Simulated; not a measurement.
# LiBa3Ge2Ga2N2, a composed functional: a self-consistent calculation at fixed positions

Program: an electronic-structure code (development build), plane waves with its own PAW datasets. The cell is a crystal's, with a point defect. It was generated, and needn't be a real material.

## Input

Lengths are in Å, energies in eV and positions fractional. Keys for the starting density, mixing and convergence are left out.

```yaml
crystal:
  lattice:
    - [6.816752, 0.229332, 0.254369]
    - [0.133189, 4.004868, -0.078011]
    - [-2.523463, -0.258612, 8.232701]
  atoms:
    - { symbol: Li, position: [0.798493, 0.241962, 0.037365] }
    - { symbol: Ba, position: [0.20285, 0.753428, 0.953263] }
    - { symbol: Ba, position: [0.799917, 0.254722, 0.616446] }
    - { symbol: Ba, position: [0.188415, 0.749511, 0.378591] }
    - { symbol: Ge, position: [0.345617, 0.24218, 0.708219] }
    - { symbol: Ge, position: [0.668188, 0.759983, 0.29787] }
    - { symbol: Ga, position: [0.464061, 0.250736, 0.242678] }
    - { symbol: Ga, position: [0.534823, 0.748133, 0.752351] }
    - { symbol: "N", position: [0.187836, 0.238269, 0.166862] }
    - { symbol: "N", position: [0.816211, 0.758217, 0.822426] }
kpoints:
  mp_grid: { grid: [3, 5, 2], shift: [0.0, 0.0, 0.0] }
magnetization:
  spin_polarized: false
scf:
  occupations: { method: methfessel_paxton, width: 0.0155 }
  lower_state_search: "off"
hamiltonian:
  pseudopotentials: { kind: paw }
  xc: { exchange: r2scan, correlation: pbesol }
total_charge: -1
basis:
  ecutwfc: 500
```

## Result

- Free energy: -35104.6349 eV per cell, -3510.4635 eV per atom (its zero depends on the PAW datasets)
- Energy extrapolated to zero smearing: -35104.6349 eV per cell
- Valence electrons: 98
- k-points at the start of the run: 16
- Spin: not polarised

Electrons near each atom are the smooth valence density's integral over a sphere (radii in Å: Li 1.40, Ba 1.40, Ge 1.40, Ga 1.40, N 1.02). The spheres may overlap, only waves up to 11 Å⁻¹ are summed, and the values aren't ionic charges.

| Atom | Electrons |
|---|---|
| Li 1 | 2.36 |
| Ba 2 | 7.54 |
| Ba 3 | 7.52 |
| Ba 4 | 7.47 |
| Ge 5 | 13.29 |
| Ge 6 | 13.16 |
| Ga 7 | 12.67 |
| Ga 8 | 12.66 |
| N 9 | 4.89 |
| N 10 | 4.85 |

Long-wave Fourier components of the smooth valence density, as its integral over the cell times exp(-iG·r), in electrons:

| h k l | d, Å | Re | Im |
|---|---|---|---|
| 0 0 1 | 8.316 | -3.71 | 1.93 |
| 1 0 0 | 6.585 | -24.8 | -4.25 |
| 1 0 -1 | 5.954 | 2.81 | -4.85 |
| 1 0 1 | 4.621 | 5.67 | -5.33 |
| 0 0 2 | 4.158 | -37.9 | 1.85 |
| 1 0 -2 | 4.007 | 34.0 | -4.03 |
| 0 1 0 | 3.995 | 1.65 | 3.14 |
| 0 1 -1 | 3.663 | 1.83 | 2.09 |
| 0 1 1 | 3.542 | -1.60 | 1.25 |
| 1 1 0 | 3.499 | -15.6 | 1.85 |
| 1 1 -1 | 3.445 | -6.08 | -0.46 |
| 2 0 -1 | 3.370 | 17.9 | -1.48 |
| 1 -1 0 | 3.338 | 15.2 | -1.84 |
| 2 0 0 | 3.293 | -8.27 | -0.50 |

This state isn't known to be the ground state.
